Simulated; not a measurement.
# Sm3Tl4, PBE: a self-consistent calculation at fixed positions

Program: an electronic-structure code (development build), plane waves with its own PAW datasets. The cell is a crystal's, with a point defect. It was generated, and needn't be a real material.

## Input

Lengths are in Å, energies in eV and positions fractional. Keys for the starting density, mixing and convergence are left out.

```yaml
crystal:
  lattice:
    - [4.933553, -0.000125, 0.045472]
    - [0.038738, 5.03125, 4.288806]
    - [0.038988, -5.033925, 4.291935]
  atoms:
    - { symbol: Sm, position: [0.501747, 0.744219, 0.255477] }
    - { symbol: Tl, position: [0.993529, 0.48965, 0.984672] }
    - { symbol: Tl, position: [0.983174, 0.001484, 0.506847] }
    - { symbol: Tl, position: [0.509984, 0.249767, 0.243059] }
    - { symbol: Tl, position: [0.504048, 0.751488, 0.749901] }
    - { symbol: Sm, position: [0.002651, 0.997036, 0.000675] }
    - { symbol: Sm, position: [0.003628, 0.49359, 0.496631] }
kpoints:
  mp_grid: { grid: [4, 3, 3], shift: [0.5, 0.0, 0.5] }
magnetization:
  spin_polarized: false
scf:
  occupations: { method: fermi_dirac }
  lower_state_search: "off"
hamiltonian:
  pseudopotentials: { kind: paw }
  xc: pbe
basis:
  ecutwfc: 420
```

## Result

- Free energy: -70498.4612 eV per cell, -10071.2087 eV per atom (its zero depends on the PAW datasets)
- Energy extrapolated to zero smearing: -70497.2948 eV per cell
- Valence electrons: 100
- k-points at the start of the run: 18
- Spin: not polarised

Electrons near each atom are the smooth valence density's integral over a sphere (radii in Å: Sm 1.40, Tl 1.40). The spheres may overlap, only waves up to 11 Å⁻¹ are summed, and the values aren't ionic charges.

| Atom | Electrons |
|---|---|
| Sm 1 | 13.74 |
| Tl 2 | 11.35 |
| Tl 3 | 11.36 |
| Tl 4 | 11.38 |
| Tl 5 | 11.37 |
| Sm 6 | 13.70 |
| Sm 7 | 13.70 |

Long-wave Fourier components of the smooth valence density, as its integral over the cell times exp(-iG·r), in electrons:

| h k l | d, Å | Re | Im |
|---|---|---|---|
| 0 0 1 | 6.531 | -0.03 | -12.4 |
| 0 1 0 | 6.527 | -0.34 | 12.5 |
| 0 1 -1 | 5.033 | 12.4 | -0.92 |
| 1 0 0 | 4.933 | 12.2 | 2.02 |
| 0 1 1 | 4.290 | -3.00 | -0.47 |
| 1 0 1 | 3.963 | 0.39 | 11.2 |
| 1 1 0 | 3.962 | 0.51 | -11.0 |
| 1 0 -1 | 3.910 | -0.36 | -12.1 |
| 1 -1 0 | 3.909 | 0.05 | 12.2 |
| 1 -1 1 | 3.523 | -2.54 | -2.50 |
| 1 1 -1 | 3.523 | -2.43 | 0.56 |
| 1 1 1 | 3.267 | 9.39 | -1.86 |
| 0 0 2 | 3.266 | 9.10 | 1.09 |
| 0 2 0 | 3.264 | 9.14 | 1.36 |

This state isn't known to be the ground state.
